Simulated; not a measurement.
# Hg10Pd4, r2SCAN: a self-consistent calculation at fixed positions

Program: an electronic-structure code (development build), plane waves with its own PAW datasets. The cell is a slab in vacuum. It was generated, and needn't be a real material.

## Input

Lengths are in Å, energies in eV and positions fractional. Keys for the starting density, mixing and convergence are left out.

```yaml
crystal:
  lattice:
    - [3.258388, 0.0, 0.0]
    - [0.375749, 13.405032, 0.0]
    - [0.0, 0.0, 22.33542973]
  atoms:
    - { symbol: Hg, position: [0.91478, 0.30699, 0.50668394] }
    - { symbol: Hg, position: [0.048184, 0.086407, 0.55056498] }
    - { symbol: Hg, position: [0.005823, 0.059114, 0.40521549] }
    - { symbol: Hg, position: [0.07668, 0.272617, 0.38056129] }
    - { symbol: Hg, position: [0.064439, 0.591748, 0.39276868] }
    - { symbol: Hg, position: [0.027316, 0.562414, 0.49907992] }
    - { symbol: Hg, position: [0.101608, 0.775069, 0.55466758] }
    - { symbol: Hg, position: [0.980932, 0.81113, 0.40631147] }
    - { symbol: Pd, position: [0.564064, 0.63279, 0.61943871] }
    - { symbol: Pd, position: [0.451477, 0.450437, 0.44551664] }
    - { symbol: Pd, position: [0.569591, 0.1735, 0.61606299] }
    - { symbol: Pd, position: [0.442655, 0.952518, 0.49440672] }
    - { symbol: Hg, position: [0.026013, 0.434354, 0.61747951] }
    - { symbol: Hg, position: [0.046275, 0.932107, 0.61049066] }
kpoints:
  mp_grid: { grid: [6, 2, 1], shift: [0.5, 0.5, 0.0] }
magnetization:
  spin_polarized: false
scf:
  occupations: { method: fermi_dirac }
  lower_state_search: "off"
hamiltonian:
  pseudopotentials: { kind: paw }
  xc: r2scan
efield:
  axis: 3
  dipole_correction: true
basis:
  ecutwfc: 500
```

## Result

- Free energy: -166214.0038 eV per cell, -11872.4288 eV per atom (its zero depends on the PAW datasets)
- Energy extrapolated to zero smearing: -166213.9022 eV per cell
- Valence electrons: 272
- k-points at the start of the run: 6
- Spin: not polarised

Electrons near each atom are the smooth valence density's integral over a sphere (radii in Å: Hg 1.40, Pd 1.40). The spheres may overlap, only waves up to 11 Å⁻¹ are summed, and the values aren't ionic charges.

| Atom | Electrons |
|---|---|
| Hg 1 | 18.56 |
| Hg 2 | 18.98 |
| Hg 3 | 18.52 |
| Hg 4 | 18.52 |
| Hg 5 | 18.75 |
| Hg 6 | 18.89 |
| Hg 7 | 18.68 |
| Hg 8 | 18.50 |
| Pd 9 | 17.01 |
| Pd 10 | 17.50 |
| Pd 11 | 17.25 |
| Pd 12 | 17.25 |
| Hg 13 | 18.50 |
| Hg 14 | 18.78 |

Long-wave Fourier components of the smooth valence density, as its integral over the cell times exp(-iG·r), in electrons:

| h k l | d, Å | Re | Im |
|---|---|---|---|
| 0 0 1 | 22.335 | -231 | 9.06 |
| 0 1 0 | 13.405 | -2.45 | -1.83 |
| 0 1 1 | 11.494 | -2.11 | 6.03 |
| 0 1 -1 | 11.494 | 3.89 | -5.10 |
| 0 0 2 | 11.168 | 128 | -11.9 |
| 0 1 2 | 8.580 | 5.99 | -9.35 |
| 0 1 -2 | 8.580 | -1.86 | 13.6 |
| 0 0 3 | 7.445 | -14.6 | 7.25 |
| 0 2 0 | 6.702 | 20.7 | -6.55 |
| 0 1 3 | 6.509 | -5.21 | 14.7 |
| 0 1 -3 | 6.509 | -0.20 | -19.9 |
| 0 2 1 | 6.420 | -18.3 | 9.82 |
| 0 2 -1 | 6.420 | -22.0 | -3.49 |
| 0 2 2 | 5.747 | 14.6 | -0.79 |

This state isn't known to be the ground state.
